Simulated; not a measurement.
# Ga2H2Sr, PBE: a self-consistent calculation at fixed positions

Program: an electronic-structure code (development build), plane waves with its own PAW datasets. The cell is strained, with displaced atoms. It was generated, and needn't be a real material.

## Input

Lengths are in Å, energies in eV and positions fractional. Keys for the starting density, mixing and convergence are left out.

```yaml
crystal:
  lattice:
    - [2.179127, 3.782288, 0.043054]
    - [-2.060585, 3.713848, 0.015493]
    - [0.029479, 0.036155, 4.59262]
  atoms:
    - { symbol: Ga, position: [0.32291, 0.292817, 0.474431] }
    - { symbol: Ga, position: [0.661087, 0.695687, 0.557454] }
    - { symbol: H, position: [0.361853, 0.309012, 0.108478] }
    - { symbol: H, position: [0.691658, 0.677163, 0.87009] }
    - { symbol: Sr, position: [0.006893, 0.976628, 0.004932] }
kpoints:
  mp_grid: { grid: [5, 5, 4], shift: [0.0, 0.0, 0.0] }
magnetization:
  spin_polarized: false
scf:
  occupations: { method: fermi_dirac, width: 0.0132 }
  lower_state_search: "off"
hamiltonian:
  pseudopotentials: { kind: paw }
  xc: pbe
basis:
  ecutwfc: 420
```

## Result

- Free energy: -11143.1346 eV per cell, -2228.6269 eV per atom (its zero depends on the PAW datasets)
- Energy extrapolated to zero smearing: -11143.1344 eV per cell
- Valence electrons: 38
- k-points at the start of the run: 51
- Spin: not polarised

Electrons near each atom are the smooth valence density's integral over a sphere (radii in Å: Ga 1.40, H 0.66, Sr 1.40). The spheres may overlap, only waves up to 11 Å⁻¹ are summed, and the values aren't ionic charges.

| Atom | Electrons |
|---|---|
| Ga 1 | 12.37 |
| Ga 2 | 12.60 |
| H 3 | 0.69 |
| H 4 | 0.77 |
| Sr 5 | 8.09 |

Long-wave Fourier components of the smooth valence density, as its integral over the cell times exp(-iG·r), in electrons:

| h k l | d, Å | Re | Im |
|---|---|---|---|
| 0 0 1 | 4.592 | -13.0 | 1.99 |
| 1 1 0 | 3.746 | -9.05 | -0.47 |
| 1 0 0 | 3.740 | -4.90 | -0.60 |
| 0 1 0 | 3.639 | -1.08 | 0.60 |
| 1 0 1 | 2.927 | 7.52 | -0.43 |
| 1 1 1 | 2.925 | 19.9 | 0.12 |
| 1 1 -1 | 2.881 | 11.3 | 2.43 |
| 1 0 -1 | 2.874 | 16.9 | 1.74 |
| 0 1 -1 | 2.857 | 14.1 | 2.03 |
| 0 1 1 | 2.848 | 3.81 | 0.31 |
| 0 0 2 | 2.296 | 16.3 | -2.84 |
| 2 1 0 | 2.182 | 18.0 | 1.80 |
| 1 2 0 | 2.122 | 16.4 | 2.14 |
| 1 -1 0 | 2.119 | 17.6 | -0.51 |

This state isn't known to be the ground state.
